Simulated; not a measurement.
# Ti2F6, PBE: a self-consistent calculation at fixed positions

Program: an electronic-structure code (development build), plane waves with its own PAW datasets. The cell is a known structure type with other elements put in, at an estimated volume. It was generated, and needn't be a real material.

## Input

Lengths are in Å, energies in eV and positions fractional. Keys for the starting density, mixing and convergence are left out.

```yaml
crystal:
  lattice:
    - [2.48551318, 4.305034, 0.0]
    - [-2.48551318, 4.305034, 0.0]
    - [0.0, -2.87002267, 4.18766674]
  atoms:
    - { symbol: Ti, position: [0.0, 0.0, 0.0], spin: 1, spin_axis: [0.28669, -0.15172, 0.94593] }
    - { symbol: F, position: [0.1752, 0.3241, 0.249] }
    - { symbol: F, position: [0.7497, 0.1752, 0.249] }
    - { symbol: F, position: [0.3241, 0.7497, 0.249] }
    - { symbol: F, position: [0.8248, 0.6759, 0.751] }
    - { symbol: F, position: [0.2503, 0.8248, 0.751] }
    - { symbol: F, position: [0.6759, 0.2503, 0.751] }
    - { symbol: Ti, position: [0.5, 0.5, 0.5], spin: 1, spin_axis: [0.18955, 0.75693, -0.62541] }
kpoints:
  mp_grid: { grid: [5, 5, 4], shift: [0.5, 0.5, 0.0] }
magnetization:
  noncollinear: true
  spin_orbit: false
scf:
  occupations: { method: fermi_dirac }
hamiltonian:
  pseudopotentials: { kind: paw }
  xc: pbe
basis:
  ecutwfc: 420
```

## Result

- Free energy: -9856.4559 eV per cell, -1232.0570 eV per atom (its zero depends on the PAW datasets)
- Energy extrapolated to zero smearing: -9856.3995 eV per cell
- Valence electrons: 66
- k-points at the start of the run: 51
- Spin: spinor wavefunctions
- Total spin moment of the cell: about (1.1, 1.6, 0.4) μB

Electrons near each atom are the smooth valence density's integral over a sphere (radii in Å: Ti 1.40, F 0.96). The spheres may overlap, only waves up to 11 Å⁻¹ are summed, and the values aren't ionic charges. The spin moments are the program's own, under a smooth weight round each atom that overlaps its neighbours', so an atom can show some of a neighbour's spin and they needn't add up to the total.

| Atom | Electrons | Spin moment (x, y, z), μB |
|---|---|---|
| Ti 1 | 13.47 | 0.43, 0.63, 0.16 |
| F 2 | 6.87 | 0.09, 0.14, 0.03 |
| F 3 | 6.87 | 0.09, 0.13, 0.03 |
| F 4 | 6.87 | 0.09, 0.13, 0.03 |
| F 5 | 6.87 | 0.09, 0.14, 0.03 |
| F 6 | 6.87 | 0.09, 0.13, 0.03 |
| F 7 | 6.87 | 0.09, 0.13, 0.03 |
| Ti 8 | 13.39 | 0.44, 0.65, 0.16 |

Long-wave Fourier components of the smooth valence density, as the integral over the cell of the density times exp(-iG·r), in electrons:

| h k l | d, Å | Re | Im |
|---|---|---|---|
| 0 0 1 | 4.188 | 0.23 | 0.00 |
| 1 1 -1 | 4.073 | 0.02 | 0.00 |
| 0 1 0 | 4.073 | 0.02 | 0.00 |
| 1 0 0 | 4.073 | 0.02 | 0.00 |
| 0 1 -1 | 3.551 | 25.5 | 0.00 |
| 1 0 -1 | 3.551 | 25.5 | 0.00 |
| 1 1 0 | 3.551 | 25.5 | 0.00 |
| 1 1 -2 | 2.537 | 4.90 | 0.00 |
| 0 1 1 | 2.537 | 4.90 | 0.00 |
| 1 0 1 | 2.537 | 4.90 | 0.00 |
| 1 2 -1 | 2.486 | 0.84 | 0.00 |
| 1 -1 0 | 2.486 | 0.84 | 0.00 |
| 2 1 -1 | 2.486 | 0.84 | 0.00 |
| 0 1 -2 | 2.170 | 0.07 | 0.00 |

This state isn't known to be the ground state.
